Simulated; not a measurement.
# PbTiO3, a composed functional: a self-consistent calculation at fixed positions

Program: an electronic-structure code (development build), plane waves with its own PAW datasets. The cell matches entry 9011192 of the Crystallography Open Database, at 1.028 times its volume per atom.

## Input

Lengths are in Å, energies in eV and positions fractional. Keys for the starting density, mixing and convergence are left out.

```yaml
crystal:
  lattice:
    - [3.94089872, 0.0, 0.0]
    - [0.0, 3.94089872, 0.0]
    - [0.0, 0.0, 4.19420617]
  atoms:
    - { symbol: Pb, position: [0.0, 0.0, 0.0] }
    - { symbol: Ti, position: [0.5, 0.5, 0.539], spin: 1.0 }
    - { symbol: O, position: [0.5, 0.5, 0.114] }
    - { symbol: O, position: [0.5, 0.0, 0.617] }
    - { symbol: O, position: [0.0, 0.5, 0.617] }
kpoints:
  mp_grid: { grid: [3, 3, 3], shift: [0, 0, 0] }
magnetization:
  spin_polarized: true
scf:
  occupations: { method: fermi_dirac }
hamiltonian:
  pseudopotentials: { kind: paw }
  xc:
    exchange: hjs_pbesol
    correlation: pbesol
    exx: { coeff: 0.152, omega: 0.197 }
basis:
  ecutwfc: 420
```

## Result

The hybrid ran on the mesh above. Its free energy and density were then corrected to a 5×5×4 mesh, by adding the change that a PBEsol run showed between the two meshes.

- Free energy: -15948.8384 eV per cell, -3189.7677 eV per atom (its zero depends on the PAW datasets)
- Valence electrons: 44
- k-points at the start of the run: 6
- Spin: collinear, with every site's spin moment under 0.01 μB

Electrons near each atom are the smooth valence density's integral over a sphere (radii in Å: Pb 1.40, Ti 1.40, O 0.95). The spheres may overlap, only waves up to 11 Å⁻¹ are summed, and the values aren't ionic charges.

| Atom | Electrons |
|---|---|
| Pb 1 | 11.79 |
| Ti 2 | 11.84 |
| O 3 | 5.68 |
| O 4 | 5.70 |
| O 5 | 5.70 |

Long-wave Fourier components of the smooth valence density, as its integral over the cell times exp(-iG·r), in electrons:

| h k l | d, Å | Re | Im |
|---|---|---|---|
| 0 0 1 | 4.194 | -2.67 | 5.66 |
| 0 1 0 | 3.941 | -4.30 | 0.00 |
| 1 0 0 | 3.941 | -4.30 | 0.00 |
| 0 1 1 | 2.872 | 10.5 | 1.20 |
| 0 1 -1 | 2.872 | 10.5 | -1.20 |
| 1 0 1 | 2.872 | 10.5 | 1.20 |
| 1 0 -1 | 2.872 | 10.5 | -1.20 |
| 1 1 0 | 2.787 | 9.28 | 0.00 |
| 1 -1 0 | 2.787 | 9.28 | 0.00 |
| 1 1 1 | 2.321 | 8.10 | -5.95 |
| 1 1 -1 | 2.321 | 8.10 | 5.95 |
| 1 -1 1 | 2.321 | 8.10 | -5.95 |
| 1 -1 -1 | 2.321 | 8.10 | 5.95 |
| 0 0 2 | 2.097 | 10.1 | -12.0 |

This state isn't known to be the ground state.
